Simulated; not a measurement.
# S2SbTl, PBE: a self-consistent calculation at fixed positions

Program: an electronic-structure code (development build), plane waves with its own PAW datasets. The cell is a known structure type with other elements put in, then strained and with its atoms displaced. It was generated, and needn't be a real material.

## Input

Lengths are in Å, energies in eV and positions fractional. Keys for the starting density, mixing and convergence are left out.

```yaml
crystal:
  lattice:
    - [2.084538, 3.555188, -0.043755]
    - [-2.101206, 3.564811, 0.009011]
    - [-0.087071, -2.408542, 7.147853]
  atoms:
    - { symbol: S, position: [0.257601, 0.241964, 0.727894] }
    - { symbol: S, position: [0.777452, 0.771332, 0.29241] }
    - { symbol: Sb, position: [0.477677, 0.504742, 0.475869] }
    - { symbol: Tl, position: [0.025232, 0.99881, 0.003773] }
kpoints:
  mp_grid: { grid: [5, 5, 3], shift: [0.0, 0.5, 0.5] }
magnetization:
  spin_polarized: false
scf:
  occupations: { method: fermi_dirac }
  lower_state_search: "off"
hamiltonian:
  pseudopotentials: { kind: paw }
  xc: pbe
basis:
  ecutwfc: 420
```

## Result

- Free energy: -19733.7982 eV per cell, -4933.4496 eV per atom (its zero depends on the PAW datasets)
- Energy extrapolated to zero smearing: -19733.7968 eV per cell
- Valence electrons: 40
- k-points at the start of the run: 38
- Spin: not polarised

Electrons near each atom are the smooth valence density's integral over a sphere (radii in Å: S 1.32, Sb 1.40, Tl 1.40). The spheres may overlap, only waves up to 11 Å⁻¹ are summed, and the values aren't ionic charges.

| Atom | Electrons |
|---|---|
| S 1 | 5.13 |
| S 2 | 5.26 |
| Sb 3 | 12.80 |
| Tl 4 | 11.17 |

Long-wave Fourier components of the smooth valence density, as its integral over the cell times exp(-iG·r), in electrons:

| h k l | d, Å | Re | Im |
|---|---|---|---|
| 0 0 1 | 7.134 | -3.85 | -2.07 |
| 0 1 0 | 3.575 | -1.18 | 0.33 |
| 0 0 2 | 3.567 | 11.4 | 3.32 |
| 1 0 0 | 3.535 | -1.40 | -2.65 |
| 1 1 -1 | 3.517 | -1.55 | -0.64 |
| 1 0 -1 | 3.440 | 11.1 | -0.86 |
| 0 1 -1 | 3.408 | 11.0 | -1.62 |
| 1 1 0 | 3.368 | 11.0 | 0.81 |
| 0 1 1 | 3.020 | 20.8 | 0.41 |
| 1 1 -2 | 2.978 | 20.4 | -2.49 |
| 1 0 1 | 2.950 | 19.8 | 0.35 |
| 1 0 -2 | 2.793 | -0.28 | 0.67 |
| 0 1 -2 | 2.739 | -0.11 | 3.13 |
| 1 1 1 | 2.724 | -0.24 | -3.51 |

This state isn't known to be the ground state.
